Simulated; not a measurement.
# Ta6Sb2Ba2H2I2, r2SCAN: a self-consistent calculation at fixed positions

Program: an electronic-structure code (development build), plane waves with its own PAW datasets. The cell is a stack of two films. It was generated, and needn't be a real material.

## Input

Lengths are in Å, energies in eV and positions fractional. Keys for the starting density, mixing and convergence are left out.

```yaml
crystal:
  lattice:
    - [5.123859, -0.012436, -0.052829]
    - [-0.012436, 5.005462, -0.033221]
    - [-0.13757, -0.086508, 13.081358]
  atoms:
    - { symbol: Ta, position: [0.35179, 0.661604, 0.263609] }
    - { symbol: Ta, position: [0.566646, 0.46646, 0.064229] }
    - { symbol: Ta, position: [0.827514, 0.686607, 0.282554] }
    - { symbol: Ta, position: [0.578719, 0.951948, 0.054937] }
    - { symbol: Ta, position: [0.133031, 0.220168, 0.400465] }
    - { symbol: Ta, position: [0.108497, 0.216904, 0.156922] }
    - { symbol: Sb, position: [0.111923, 0.658193, 0.069607] }
    - { symbol: Sb, position: [0.592202, 0.208109, 0.282877] }
    - { symbol: Ba, position: [0.763788, 0.83215, 0.83526] }
    - { symbol: Ba, position: [0.239689, 0.325009, 0.624174] }
    - { symbol: H, position: [0.731798, 0.291442, 0.726796] }
    - { symbol: H, position: [0.238873, 0.824787, 0.727169] }
    - { symbol: I, position: [0.761622, 0.806849, 0.565956] }
    - { symbol: I, position: [0.271479, 0.329551, 0.896046] }
kpoints:
  mp_grid: { grid: [4, 4, 2], shift: [0.0, 0.5, 0.5] }
magnetization:
  spin_polarized: false
scf:
  occupations: { method: fermi_dirac, width: 0.0605 }
  lower_state_search: "off"
hamiltonian:
  pseudopotentials: { kind: paw }
  xc: r2scan
basis:
  ecutwfc: 500
```

## Result

- Free energy: -99675.9800 eV per cell, -7119.7129 eV per atom (its zero depends on the PAW datasets)
- Energy extrapolated to zero smearing: -99675.9252 eV per cell
- Valence electrons: 164
- k-points at the start of the run: 16
- Spin: not polarised

Electrons near each atom are the smooth valence density's integral over a sphere (radii in Å: Ta 1.40, Sb 1.40, Ba 1.40, H 0.66, I 1.40). The spheres may overlap, only waves up to 11 Å⁻¹ are summed, and the values aren't ionic charges.

| Atom | Electrons |
|---|---|
| Ta 1 | 11.54 |
| Ta 2 | 11.72 |
| Ta 3 | 11.34 |
| Ta 4 | 11.47 |
| Ta 5 | 10.99 |
| Ta 6 | 11.24 |
| Sb 7 | 13.64 |
| Sb 8 | 13.44 |
| Ba 9 | 7.38 |
| Ba 10 | 7.37 |
| H 11 | 0.61 |
| H 12 | 0.61 |
| I 13 | 15.10 |
| I 14 | 15.23 |

Long-wave Fourier components of the smooth valence density, as its integral over the cell times exp(-iG·r), in electrons:

| h k l | d, Å | Re | Im |
|---|---|---|---|
| 0 0 1 | 13.078 | 22.4 | -38.7 |
| 0 0 2 | 6.539 | -0.96 | -11.5 |
| 1 0 0 | 5.123 | -5.76 | -5.16 |
| 0 1 0 | 5.005 | -10.4 | -1.69 |
| 1 0 -1 | 4.804 | -9.13 | -17.9 |
| 1 0 1 | 4.737 | -10.7 | -10.9 |
| 0 1 -1 | 4.695 | -9.66 | -7.70 |
| 0 1 1 | 4.654 | -13.4 | 2.83 |
| 0 0 3 | 4.359 | 8.96 | 14.4 |
| 1 0 -2 | 4.074 | -5.31 | -0.10 |
| 0 1 -2 | 4.000 | -16.4 | 5.47 |
| 1 0 2 | 3.993 | 10.8 | -3.02 |
| 0 1 2 | 3.949 | 19.3 | 5.11 |
| 1 -1 0 | 3.589 | 26.9 | 12.6 |

This state isn't known to be the ground state.
